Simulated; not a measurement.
# B, a composed functional: a self-consistent calculation at fixed positions

Program: an electronic-structure code (development build), plane waves with its own PAW datasets. The system is an isolated atom, molecule or cluster in a periodic box.

## Input

Lengths are in Å, energies in eV and positions fractional. Keys for the starting density, mixing and convergence are left out.

```yaml
crystal:
  lattice:
    - [9.14816, 0.0, 0.0]
    - [0.0, 10.634974, 0.0]
    - [0.0, 0.0, 9.915111]
  atoms:
    - { symbol: B, position: [0.860739, 0.013537, 0.725189] }
kpoints:
  mp_grid: { grid: [1, 1, 1], shift: [0.0, 0.0, 0.0] }
magnetization:
  spin_polarized: false
scf:
  occupations: { method: fermi_dirac }
  lower_state_search: "off"
hamiltonian:
  pseudopotentials: { kind: paw }
  xc: { exchange: r2scan, correlation: pbe }
basis:
  ecutwfc: 500
```

## Result

- Free energy: -149.6836 eV per cell, -149.6836 eV per atom (its zero depends on the PAW datasets)
- Energy extrapolated to zero smearing: -149.5484 eV per cell
- Valence electrons: 3
- k-points at the start of the run: 1
- Spin: not polarised

Electrons near each atom are the smooth valence density's integral over a sphere (radii in Å: B 1.15). The spheres may overlap, only waves up to 11 Å⁻¹ are summed, and the values aren't ionic charges.

| Atom | Electrons |
|---|---|
| B 1 | 1.86 |

Long-wave Fourier components of the smooth valence density, as its integral over the cell times exp(-iG·r), in electrons:

| h k l | d, Å | Re | Im |
|---|---|---|---|
| 0 1 0 | 10.635 | 2.74 | -0.23 |
| 0 0 1 | 9.915 | -0.42 | 2.69 |
| 1 0 0 | 9.148 | 1.72 | 2.06 |
| 0 1 1 | 7.252 | -0.18 | 2.50 |
| 0 1 -1 | 7.252 | -0.60 | -2.43 |
| 1 1 0 | 6.935 | 1.74 | 1.75 |
| 1 -1 0 | 6.935 | 1.41 | 2.02 |
| 1 0 1 | 6.723 | -2.09 | 1.25 |
| 1 0 -1 | 6.723 | 1.60 | -1.83 |
| 1 1 1 | 5.683 | -1.82 | 1.32 |
| 1 1 -1 | 5.683 | 1.33 | -1.81 |
| 1 -1 1 | 5.683 | -2.02 | 0.99 |
| 1 -1 -1 | 5.683 | 1.62 | -1.56 |
| 0 2 0 | 5.317 | 2.13 | -0.36 |

This state isn't known to be the ground state.
